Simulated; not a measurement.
# Na2Se, PBE: a self-consistent calculation at fixed positions

Program: an electronic-structure code (development build), plane waves with its own PAW datasets. The cell is a known structure type with other elements put in, then strained and with its atoms displaced. It was generated, and needn't be a real material.

## Input

Lengths are in Å, energies in eV and positions fractional. Keys for the starting density, mixing and convergence are left out.

```yaml
crystal:
  lattice:
    - [0.044947, 3.32411, 3.380902]
    - [3.490112, -0.019991, 3.445839]
    - [3.415978, 3.314914, 0.054143]
  atoms:
    - { symbol: Na, position: [0.28438, 0.273593, 0.197405] }
    - { symbol: Na, position: [0.781028, 0.702834, 0.72096] }
    - { symbol: Se, position: [0.038406, 0.026777, 0.985317] }
kpoints:
  mp_grid: { grid: [5, 5, 5], shift: [0.0, 0.5, 0.5] }
magnetization:
  spin_polarized: false
scf:
  occupations: { method: fermi_dirac }
  lower_state_search: "off"
hamiltonian:
  pseudopotentials: { kind: paw }
  xc: pbe
basis:
  ecutwfc: 420
```

## Result

- Free energy: -8444.9616 eV per cell, -2814.9872 eV per atom (its zero depends on the PAW datasets)
- Energy extrapolated to zero smearing: -8444.9616 eV per cell
- Valence electrons: 34
- k-points at the start of the run: 63
- Spin: not polarised

Electrons near each atom are the smooth valence density's integral over a sphere (radii in Å: Na 1.40, Se 1.40). The spheres may overlap, only waves up to 11 Å⁻¹ are summed, and the values aren't ionic charges.

| Atom | Electrons |
|---|---|
| Na 1 | 8.30 |
| Na 2 | 8.33 |
| Se 3 | 15.08 |

Long-wave Fourier components of the smooth valence density, as its integral over the cell times exp(-iG·r), in electrons:

| h k l | d, Å | Re | Im |
|---|---|---|---|
| 0 1 0 | 3.964 | 9.47 | -2.41 |
| 1 1 1 | 3.933 | 14.5 | -3.72 |
| 1 0 0 | 3.866 | 12.2 | -3.00 |
| 0 0 1 | 3.852 | 13.7 | 1.43 |
| 0 1 1 | 3.429 | -1.22 | -5.40 |
| 1 1 0 | 3.385 | -2.61 | -2.93 |
| 1 0 1 | 3.329 | -2.25 | -2.44 |
| 1 2 1 | 2.452 | 19.3 | -2.11 |
| 1 -1 0 | 2.399 | 20.4 | -3.89 |
| 1 1 2 | 2.378 | 19.9 | 2.41 |
| 0 1 -1 | 2.377 | 20.0 | -4.41 |
| 2 1 1 | 2.370 | 19.4 | -5.73 |
| 1 0 -1 | 2.368 | 19.2 | -8.25 |
| 0 2 1 | 2.085 | 11.4 | -0.39 |

This state isn't known to be the ground state.
